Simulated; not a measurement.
# Mn4Ti2O8, r2SCAN: a self-consistent calculation at fixed positions

Program: an electronic-structure code (development build), plane waves with its own PAW datasets. The cell is a known structure type with other elements put in, at an estimated volume. It was generated, and needn't be a real material.

## Input

Lengths are in Å, energies in eV and positions fractional. Keys for the starting density, mixing and convergence are left out.

```yaml
crystal:
  lattice:
    - [0.0, 4.21251253, 4.21251253]
    - [4.21251253, 0.0, 4.21251253]
    - [4.21251253, 4.21251253, 0.0]
  atoms:
    - { symbol: Mn, position: [0.5, 0.5, 0.5] }
    - { symbol: Mn, position: [0.0, 0.5, 0.5] }
    - { symbol: Mn, position: [0.5, 0.5, 0.0] }
    - { symbol: Mn, position: [0.5, 0.0, 0.5] }
    - { symbol: Ti, position: [0.875, 0.875, 0.875] }
    - { symbol: Ti, position: [0.125, 0.125, 0.125] }
    - { symbol: O, position: [0.25, 0.25, 0.25] }
    - { symbol: O, position: [0.25, 0.75, 0.75] }
    - { symbol: O, position: [0.25, 0.25, 0.75] }
    - { symbol: O, position: [0.75, 0.25, 0.75] }
    - { symbol: O, position: [0.75, 0.25, 0.25] }
    - { symbol: O, position: [0.75, 0.75, 0.75] }
    - { symbol: O, position: [0.25, 0.75, 0.25] }
    - { symbol: O, position: [0.75, 0.75, 0.25] }
kpoints:
  mp_grid: { grid: [4, 4, 4], shift: [0.0, 0.0, 0.0] }
magnetization:
  spin_polarized: false
scf:
  occupations: { method: gaussian, width: 0.067 }
  lower_state_search: "off"
hamiltonian:
  pseudopotentials: { kind: paw }
  xc: r2scan
basis:
  ecutwfc: 500
```

## Result

- Free energy: -25177.6407 eV per cell, -1798.4029 eV per atom (its zero depends on the PAW datasets)
- Energy extrapolated to zero smearing: -25177.6107 eV per cell
- Valence electrons: 132
- k-points at the start of the run: 8
- Spin: not polarised

Electrons near each atom are the smooth valence density's integral over a sphere (radii in Å: Mn 1.40, Ti 1.40, O 0.95). The spheres may overlap, only waves up to 11 Å⁻¹ are summed, and the values aren't ionic charges.

| Atom | Electrons |
|---|---|
| Mn 1 | 14.62 |
| Mn 2 | 14.62 |
| Mn 3 | 14.62 |
| Mn 4 | 14.62 |
| Ti 5 | 12.41 |
| Ti 6 | 12.41 |
| O 7 | 5.77 |
| O 8 | 5.77 |
| O 9 | 5.77 |
| O 10 | 5.77 |
| O 11 | 5.77 |
| O 12 | 5.77 |
| O 13 | 5.77 |
| O 14 | 5.77 |

Long-wave Fourier components of the smooth valence density, as its integral over the cell times exp(-iG·r), in electrons:

| h k l | d, Å | Re | Im |
|---|---|---|---|
| 0 0 1 | 4.864 | -12.1 | 0.00 |
| 0 1 0 | 4.864 | -12.1 | 0.00 |
| 1 0 0 | 4.864 | -12.1 | 0.00 |
| 1 1 1 | 4.864 | 12.1 | 0.00 |
| 0 1 -1 | 2.979 | 14.3 | 0.00 |
| 1 0 -1 | 2.979 | 14.3 | 0.00 |
| 1 1 2 | 2.979 | -14.3 | 0.00 |
| 1 2 1 | 2.979 | -14.3 | 0.00 |
| 1 -1 0 | 2.979 | 14.3 | 0.00 |
| 2 1 1 | 2.979 | -14.3 | 0.00 |
| 0 1 2 | 2.540 | -27.6 | 0.00 |
| 0 2 1 | 2.540 | -27.6 | 0.00 |
| 1 0 2 | 2.540 | -27.6 | 0.00 |
| 1 1 -1 | 2.540 | 27.6 | 0.00 |

This state isn't known to be the ground state.
